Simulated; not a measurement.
# Co2, a composed functional: a self-consistent calculation at fixed positions

Program: an electronic-structure code (development build), plane waves with its own PAW datasets. The cell is a crystal's, with a point defect. It was generated, and needn't be a real material.

## Input

Lengths are in Å, energies in eV and positions fractional. Keys for the starting density, mixing and convergence are left out.

```yaml
crystal:
  lattice:
    - [-0.008937, 4.028599, 0.07516]
    - [4.074147, -0.008937, 0.040974]
    - [1.982803, 1.918479, -4.88805]
  atoms:
    - { symbol: Co, position: [0.762871, 0.212397, 0.543216], spin: 3.0 }
    - { symbol: Co, position: [0.208225, 0.704978, 0.496507], spin: 3.0 }
kpoints:
  mp_grid: { grid: [3, 3, 2], shift: [0, 0, 0] }
magnetization:
  spin_polarized: true
scf:
  occupations: { method: gaussian, width: 0.1901 }
hamiltonian:
  pseudopotentials: { kind: paw }
  xc: { exchange: pbe, correlation: pbe, exx: { coeff: 0.09 } }
basis:
  ecutwfc: 420
```

## Result

The hybrid ran on the mesh above. Its free energy and density were then corrected to a 5×5×4 mesh, by adding the change that a PBE run showed between the two meshes.

- Free energy: -10245.9617 eV per cell, -5122.9808 eV per atom (its zero depends on the PAW datasets)
- Valence electrons: 34
- k-points at the start of the run: 10
- Spin: collinear
- Total spin moment of the cell: about 4.3 μB

Electrons near each atom are the smooth valence density's integral over a sphere (radii in Å: Co 1.39). The spheres may overlap, only waves up to 11 Å⁻¹ are summed, and the values aren't ionic charges. The spin moments are the program's own, from other spheres that don't overlap.

| Atom | Electrons | Spin moment, μB |
|---|---|---|
| Co 1 | 15.85 | 2.04 |
| Co 2 | 15.85 | 2.04 |

Long-wave Fourier components of the smooth valence density, as its integral over the cell times exp(-iG·r), in electrons:

| h k l | d, Å | Re | Im |
|---|---|---|---|
| 0 0 1 | 4.943 | -29.4 | 3.69 |
| 0 1 0 | 3.793 | -0.68 | -0.18 |
| 1 0 0 | 3.778 | 4.81 | 0.44 |
| 0 1 1 | 3.740 | 4.62 | 0.63 |
| 1 0 1 | 3.682 | -8.56 | 0.29 |
| 1 -1 0 | 2.871 | -23.7 | 4.04 |
| 1 1 1 | 2.857 | -22.2 | -5.10 |
| 1 0 -1 | 2.598 | -0.67 | -0.15 |
| 0 1 -1 | 2.588 | -2.61 | -1.06 |
| 0 1 2 | 2.537 | -7.19 | -0.07 |
| 1 1 0 | 2.518 | 21.0 | 7.66 |
| 1 0 2 | 2.505 | 10.1 | -1.62 |
| 1 -1 -1 | 2.496 | 22.7 | -1.00 |
| 0 0 2 | 2.471 | 21.1 | -5.37 |

This state isn't known to be the ground state.
